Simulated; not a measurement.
# Mo4Se8Ga, r2SCAN: a self-consistent calculation at fixed positions

Program: an electronic-structure code (development build), plane waves with its own PAW datasets. The cell matches entry 8104192 of the Crystallography Open Database, at 1.025 times its volume per atom.

## Input

Lengths are in Å, energies in eV and positions fractional. Keys for the starting density, mixing and convergence are left out.

```yaml
crystal:
  lattice:
    - [7.21360078, 0.0, 0.0]
    - [3.54425099, 6.28286205, 0.0]
    - [3.54425099, 2.06993849, 5.93208928]
  atoms:
    - { symbol: Mo, position: [0.4016, 0.4016, 0.4016] }
    - { symbol: Se, position: [0.64, 0.64, 0.64] }
    - { symbol: Se, position: [0.138, 0.138, 0.138] }
    - { symbol: Se, position: [0.142, 0.142, 0.593] }
    - { symbol: Se, position: [0.593, 0.142, 0.142] }
    - { symbol: Se, position: [0.142, 0.593, 0.142] }
    - { symbol: Ga, position: [0.0, 0.0, 0.0] }
    - { symbol: Mo, position: [0.399, 0.399, 0.804] }
    - { symbol: Mo, position: [0.804, 0.399, 0.399] }
    - { symbol: Mo, position: [0.399, 0.804, 0.399] }
    - { symbol: Se, position: [0.64, 0.64, 0.09] }
    - { symbol: Se, position: [0.09, 0.64, 0.64] }
    - { symbol: Se, position: [0.64, 0.09, 0.64] }
kpoints:
  mp_grid: { grid: [3, 3, 3], shift: [0.0, 0.0, 0.0] }
magnetization:
  spin_polarized: false
scf:
  occupations: { method: gaussian, width: 0.0176 }
  lower_state_search: "off"
hamiltonian:
  pseudopotentials: { kind: paw }
  xc: r2scan
basis:
  ecutwfc: 500
```

## Result

- Free energy: -67494.4682 eV per cell, -5191.8822 eV per atom (its zero depends on the PAW datasets)
- Energy extrapolated to zero smearing: -67494.4659 eV per cell
- Valence electrons: 197
- k-points at the start of the run: 6
- Spin: not polarised

Electrons near each atom are the smooth valence density's integral over a sphere (radii in Å: Mo 1.40, Se 1.40, Ga 1.40). The spheres may overlap, only waves up to 11 Å⁻¹ are summed, and the values aren't ionic charges.

| Atom | Electrons |
|---|---|
| Mo 1 | 12.75 |
| Se 2 | 15.18 |
| Se 3 | 15.15 |
| Se 4 | 15.13 |
| Se 5 | 15.13 |
| Se 6 | 15.13 |
| Ga 7 | 12.17 |
| Mo 8 | 12.69 |
| Mo 9 | 12.69 |
| Mo 10 | 12.69 |
| Se 11 | 15.24 |
| Se 12 | 15.24 |
| Se 13 | 15.24 |

Long-wave Fourier components of the smooth valence density, as its integral over the cell times exp(-iG·r), in electrons:

| h k l | d, Å | Re | Im |
|---|---|---|---|
| 0 0 1 | 5.932 | -13.2 | -9.54 |
| 0 1 0 | 5.932 | -13.2 | -9.54 |
| 1 0 0 | 5.932 | -13.2 | -9.54 |
| 1 1 1 | 5.864 | -11.9 | 7.96 |
| 1 0 1 | 5.122 | 8.34 | 0.48 |
| 0 1 1 | 5.122 | 8.34 | 0.48 |
| 1 1 0 | 5.122 | 8.34 | 0.48 |
| 0 1 -1 | 3.638 | 15.3 | 0.00 |
| 1 0 -1 | 3.638 | 15.3 | 0.00 |
| 1 -1 0 | 3.638 | 15.3 | 0.00 |
| 1 1 2 | 3.607 | 15.2 | -0.87 |
| 1 2 1 | 3.607 | 15.2 | -0.87 |
| 2 1 1 | 3.607 | 15.2 | -0.87 |
| 1 1 -1 | 3.101 | 16.2 | 11.1 |

This state isn't known to be the ground state.
